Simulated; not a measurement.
# DyCl2, PBE +U: a self-consistent calculation at fixed positions

Program: an electronic-structure code (development build), plane waves with its own PAW datasets. The cell is a known structure type with other elements put in, at an estimated volume. It was generated, and needn't be a real material.

## Input

Lengths are in Å, energies in eV and positions fractional. Keys for the starting density, mixing and convergence are left out.

```yaml
crystal:
  lattice:
    - [0.0, 3.38909415, 3.38909415]
    - [3.38909415, 0.0, 3.38909415]
    - [3.38909415, 3.38909415, 0.0]
  atoms:
    - { symbol: Dy, position: [0.0, 0.0, 0.0], spin: 4.0 }
    - { symbol: Cl, position: [0.25, 0.25, 0.25] }
    - { symbol: Cl, position: [0.75, 0.75, 0.75] }
kpoints:
  mp_grid: { grid: [5, 5, 5], shift: [0.0, 0.0, 0.0] }
magnetization:
  spin_polarized: true
scf:
  occupations: { method: fermi_dirac }
hamiltonian:
  pseudopotentials: { kind: paw }
  xc: pbe
  hubbard:
    projectors: all-electron-ortho-atomic
    sites: [{ species: Dy, l: f, u_eff: 3.73 }]
basis:
  ecutwfc: 420
```

## Result

- Free energy: -12770.6681 eV per cell, -4256.8894 eV per atom (its zero depends on the PAW datasets)
- Energy extrapolated to zero smearing: -12770.6674 eV per cell
- Valence electrons: 34
- k-points at the start of the run: 63 (the crystal's symmetry wasn't imposed)
- Spin: collinear
- Total spin moment of the cell: about 4.0 μB

Electrons near each atom are the smooth valence density's integral over a sphere (radii in Å: Dy 1.40, Cl 1.28). The spheres may overlap, only waves up to 11 Å⁻¹ are summed, and the values aren't ionic charges. The spin moments are the program's own, from other spheres that don't overlap.

| Atom | Electrons | Spin moment, μB |
|---|---|---|
| Dy 1 | 17.89 | 3.99 |
| Cl 2 | 6.28 | -0.01 |
| Cl 3 | 6.28 | -0.01 |

Eigenvalues of the Hubbard occupation matrices (spin up; spin down):

- Dy 1 4f: 1.00 1.00 1.00 1.00 1.00 1.00 1.00; 0.00 0.00 0.00 0.01 0.99 0.99 0.99

Long-wave Fourier components of the smooth valence density, as the integral over the cell of the density times exp(-iG·r), in electrons:

| h k l | d, Å | Re | Im |
|---|---|---|---|
| 0 0 1 | 3.913 | 14.9 | 0.00 |
| 0 1 0 | 3.913 | 14.9 | 0.00 |
| 1 0 0 | 3.913 | 14.9 | 0.00 |
| 1 1 1 | 3.913 | 14.9 | 0.00 |
| 0 1 1 | 3.389 | 5.52 | 0.00 |
| 1 0 1 | 3.389 | 5.52 | 0.00 |
| 1 1 0 | 3.389 | 5.52 | 0.00 |
| 0 1 -1 | 2.397 | 15.5 | 0.00 |
| 1 0 -1 | 2.397 | 15.5 | 0.00 |
| 1 1 2 | 2.397 | 15.5 | 0.00 |
| 1 2 1 | 2.397 | 15.5 | 0.00 |
| 1 -1 0 | 2.397 | 15.5 | 0.00 |
| 2 1 1 | 2.397 | 15.5 | 0.00 |
| 1 1 -1 | 2.044 | 9.07 | 0.00 |

This state isn't known to be the ground state. An open f shell has many self-consistent states, and a run often ends in a higher one.
